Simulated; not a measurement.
# MoN, PBE with spin-orbit coupling: a self-consistent calculation at fixed positions

Program: an electronic-structure code (development build), plane waves with its own PAW datasets. The cell is a known structure type with other elements put in, then strained and with its atoms displaced. It was generated, and needn't be a real material.

## Input

Lengths are in Å, energies in eV and positions fractional. Keys for the starting density, mixing and convergence are left out.

```yaml
crystal:
  lattice:
    - [8.0e-05, 2.214599, 2.214102]
    - [2.214186, -0.000115, 2.214298]
    - [2.214364, 2.214972, -0.000293]
  atoms:
    - { symbol: Mo, position: [0.968125, 0.985913, 0.033561], spin: 2, spin_axis: [0.70701, 0.7072, -9.0e-05] }
    - { symbol: "N", position: [0.539094, 0.508286, 0.533112] }
kpoints:
  mp_grid: { grid: [7, 7, 7], shift: [0.0, 0.0, 0.0] }
magnetization:
  noncollinear: true
  spin_orbit: true
scf:
  occupations: { method: fermi_dirac }
hamiltonian:
  pseudopotentials: { kind: paw_fr }
  xc: pbe
basis:
  ecutwfc: 420
```

## Result

- Free energy: -5341.1512 eV per cell, -2670.5756 eV per atom (its zero depends on the PAW datasets)
- Energy extrapolated to zero smearing: -5341.1227 eV per cell
- Valence electrons: 19
- k-points at the start of the run: 343
- Spin: spinor wavefunctions, with every site's spin moment under 0.01 μB

Electrons near each atom are the smooth valence density's integral over a sphere (radii in Å: Mo 1.40, N 1.02). The spheres may overlap, only waves up to 11 Å⁻¹ are summed, and the values aren't ionic charges.

| Atom | Electrons |
|---|---|
| Mo 1 | 12.93 |
| N 2 | 5.03 |

Long-wave Fourier components of the smooth valence density, as the integral over the cell of the density times exp(-iG·r), in electrons:

| h k l | d, Å | Re | Im |
|---|---|---|---|
| 0 0 1 | 2.557 | 3.41 | -0.74 |
| 0 1 0 | 2.557 | 3.46 | 0.73 |
| 1 1 1 | 2.557 | 3.82 | 1.97 |
| 1 0 0 | 2.557 | 3.43 | 2.03 |
| 1 0 1 | 2.215 | 7.36 | -1.11 |
| 1 1 0 | 2.214 | 7.27 | 0.78 |
| 0 1 1 | 2.214 | 7.49 | -1.25 |
| 0 1 -1 | 1.566 | 3.56 | 0.92 |
| 1 1 2 | 1.566 | 3.38 | -1.13 |
| 1 -1 0 | 1.566 | 3.67 | 0.04 |
| 2 1 1 | 1.566 | 3.25 | -0.15 |
| 1 0 -1 | 1.566 | 3.49 | 0.94 |
| 1 2 1 | 1.566 | 3.47 | -0.24 |
| 1 0 2 | 1.336 | 0.87 | 0.06 |

This state isn't known to be the ground state.
